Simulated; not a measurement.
# F2, PBE: a self-consistent calculation at fixed positions

Program: an electronic-structure code (development build), plane waves with its own PAW datasets. The system is an isolated atom, molecule or cluster in a periodic box.

## Input

Lengths are in Å, energies in eV and positions fractional. Keys for the starting density, mixing and convergence are left out.

```yaml
crystal:
  lattice:
    - [6.316716, 0.0, 0.0]
    - [0.0, 10.914282, 0.0]
    - [0.0, 0.0, 6.475271]
  atoms:
    - { symbol: F, position: [0.878961, 0.698423, 0.167308] }
    - { symbol: F, position: [0.924907, 0.82891, 0.134918] }
kpoints:
  mp_grid: { grid: [1, 1, 1], shift: [0.0, 0.0, 0.0] }
magnetization:
  spin_polarized: false
scf:
  occupations: { method: fermi_dirac }
  lower_state_search: "off"
hamiltonian:
  pseudopotentials: { kind: paw }
  xc: pbe
basis:
  ecutwfc: 420
```

## Result

- Free energy: -1611.1368 eV per cell, -805.5684 eV per atom (its zero depends on the PAW datasets)
- Energy extrapolated to zero smearing: -1611.1368 eV per cell
- Valence electrons: 14
- k-points at the start of the run: 1
- Spin: not polarised

Electrons near each atom are the smooth valence density's integral over a sphere (radii in Å: F 0.96). The spheres may overlap, only waves up to 11 Å⁻¹ are summed, and the values aren't ionic charges.

| Atom | Electrons |
|---|---|
| F 1 | 6.51 |
| F 2 | 6.51 |

Long-wave Fourier components of the smooth valence density, as its integral over the cell times exp(-iG·r), in electrons:

| h k l | d, Å | Re | Im |
|---|---|---|---|
| 0 1 0 | 10.914 | 1.08 | 12.5 |
| 0 0 1 | 6.475 | 7.58 | -10.6 |
| 1 0 0 | 6.317 | 10.5 | 7.46 |
| 0 1 1 | 5.569 | 10.5 | 6.23 |
| 0 1 -1 | 5.569 | -8.51 | 7.27 |
| 1 1 0 | 5.467 | -5.50 | 9.38 |
| 1 -1 0 | 5.467 | 7.95 | -9.40 |
| 0 2 0 | 5.457 | -8.63 | 1.50 |
| 1 0 1 | 4.522 | 11.5 | -3.99 |
| 1 0 -1 | 4.522 | 0.06 | 11.9 |
| 1 1 1 | 4.177 | 4.39 | 9.84 |
| 1 1 -1 | 4.177 | -9.48 | 0.86 |
| 1 -1 1 | 4.177 | -2.74 | -10.8 |
| 1 -1 -1 | 4.177 | 11.8 | 0.95 |

This state isn't known to be the ground state.
